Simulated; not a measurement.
# AlB2Fe2, HSE06: a self-consistent calculation at fixed positions

Program: an electronic-structure code (development build), plane waves with its own PAW datasets. The cell is strained, with displaced atoms. It was generated, and needn't be a real material.

## Input

Lengths are in Å, energies in eV and positions fractional. Keys for the starting density, mixing and convergence are left out.

```yaml
crystal:
  lattice:
    - [2.954763, -0.003486, -0.002079]
    - [1.483969, -5.60816, -0.020274]
    - [0.002045, -0.010013, -2.919898]
  atoms:
    - { symbol: Al, position: [0.9475, 0.001182, 0.021426] }
    - { symbol: B, position: [0.232969, 0.568119, 0.019201] }
    - { symbol: B, position: [0.791087, 0.413631, 0.009059] }
    - { symbol: Fe, position: [0.36629, 0.306783, 0.446554], spin: 4.0 }
    - { symbol: Fe, position: [0.671614, 0.680337, 0.539635], spin: 4.0 }
kpoints:
  mp_grid: { grid: [6, 3, 6], shift: [0, 0, 0] }
magnetization:
  spin_polarized: true
scf:
  occupations: { method: fermi_dirac }
hamiltonian:
  pseudopotentials: { kind: paw }
  xc: hse06
basis:
  ecutwfc: 420
```

## Result

- Free energy: -9808.0890 eV per cell, -1961.6178 eV per atom (its zero depends on the PAW datasets)
- Energy extrapolated to zero smearing: -9808.0760 eV per cell
- Valence electrons: 41
- k-points at the start of the run: 56
- Spin: collinear
- Total spin moment of the cell: about 3.3 μB

Electrons near each atom are the smooth valence density's integral over a sphere (radii in Å: Al 1.40, B 1.15, Fe 1.40). The spheres may overlap, only waves up to 11 Å⁻¹ are summed, and the values aren't ionic charges. The spin moments are the program's own, from other spheres that don't overlap.

| Atom | Electrons | Spin moment, μB |
|---|---|---|
| Al 1 | 2.28 | -0.05 |
| B 2 | 3.58 | -0.04 |
| B 3 | 3.60 | -0.04 |
| Fe 4 | 16.61 | 1.68 |
| Fe 5 | 16.42 | 1.93 |

Long-wave Fourier components of the smooth valence density, as its integral over the cell times exp(-iG·r), in electrons:

| h k l | d, Å | Re | Im |
|---|---|---|---|
| 0 1 0 | 5.606 | -13.5 | -0.72 |
| 0 0 1 | 2.920 | -18.5 | -1.29 |
| 1 1 0 | 2.859 | -10.7 | 1.09 |
| 1 0 0 | 2.856 | -11.9 | 1.65 |
| 0 2 0 | 2.803 | -13.6 | -1.09 |
| 0 1 1 | 2.597 | 0.37 | 0.22 |
| 0 1 -1 | 2.582 | 11.6 | -0.30 |
| 1 2 0 | 2.321 | 17.8 | -0.77 |
| 1 -1 0 | 2.315 | 17.5 | -2.83 |
| 1 1 1 | 2.046 | 13.2 | -0.53 |
| 1 0 -1 | 2.042 | 13.3 | -2.22 |
| 1 0 1 | 2.041 | 5.30 | -0.42 |
| 1 1 -1 | 2.040 | 4.63 | -0.58 |
| 0 2 1 | 2.029 | 15.3 | 1.89 |

This state isn't known to be the ground state.
